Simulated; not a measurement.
# Cu2O2, PBE +U: a self-consistent calculation at fixed positions

Program: an electronic-structure code (development build), plane waves with its own PAW datasets. The cell is a known structure type with other elements put in, at an estimated volume. It was generated, and needn't be a real material.

## Input

Lengths are in Å, energies in eV and positions fractional. Keys for the starting density, mixing and convergence are left out.

```yaml
crystal:
  lattice:
    - [4.21825019, 2.10912509, 2.10912509]
    - [2.10912509, 4.21825019, 2.10912509]
    - [2.10912509, 2.10912509, 4.21825019]
  atoms:
    - { symbol: Cu, position: [0.0, 0.0, 0.0], spin: 0.61 }
    - { symbol: Cu, position: [0.5, 0.5, 0.5], spin: -0.61 }
    - { symbol: O, position: [0.25, 0.25, 0.25], spin: 0.6 }
    - { symbol: O, position: [0.75, 0.75, 0.75], spin: 0.6 }
kpoints:
  mp_grid: { grid: [7, 7, 7], shift: [0.5, 0.5, 0.5] }
magnetization:
  spin_polarized: true
scf:
  occupations: { method: fermi_dirac }
  lower_state_search: "off"
hamiltonian:
  pseudopotentials: { kind: paw }
  xc: pbe
  hubbard:
    projectors: all-electron-ortho-atomic
    sites: [{ species: Cu, l: d, u_eff: 4.4 }]
basis:
  ecutwfc: 420
```

## Result

- Free energy: -14379.9103 eV per cell, -3594.9776 eV per atom (its zero depends on the PAW datasets)
- Valence electrons: 50
- Spin: collinear
- Total spin moment of the cell: about 1.2 μB

Electrons near each atom are the smooth valence density's integral over a sphere (radii in Å: Cu 1.40, O 0.95). The spheres may overlap, only waves up to 11 Å⁻¹ are summed, and the values aren't ionic charges. The spin moments are the program's own, from other spheres that don't overlap.

| Atom | Electrons | Spin moment, μB |
|---|---|---|
| Cu 1 | 18.72 | 0.35 |
| Cu 2 | 18.72 | 0.35 |
| O 3 | 5.59 | 0.26 |
| O 4 | 5.59 | 0.26 |

Long-wave Fourier components of the smooth valence density, as its integral over the cell times exp(-iG·r), in electrons:

| h k l | d, Å | Re | Im |
|---|---|---|---|
| 0 1 1 | 2.435 | 18.6 | 0.00 |
| 1 1 0 | 2.435 | 18.6 | 0.00 |
| 1 0 1 | 2.435 | 18.6 | 0.00 |
| 2 2 2 | 2.435 | 18.6 | 0.00 |
| 1 2 1 | 2.109 | 30.2 | 0.00 |
| 1 1 2 | 2.109 | 30.2 | 0.00 |
| 2 1 1 | 2.109 | 30.2 | 0.00 |
| 0 1 -1 | 1.491 | 20.7 | 0.00 |
| 1 0 -1 | 1.491 | 20.7 | 0.00 |
| 1 -1 0 | 1.491 | 20.7 | 0.00 |
| 2 3 3 | 1.491 | 20.7 | 0.00 |
| 3 3 2 | 1.491 | 20.7 | 0.00 |
| 3 2 3 | 1.491 | 20.7 | 0.00 |
| 0 0 2 | 1.272 | 11.5 | 0.00 |

This state isn't known to be the ground state.
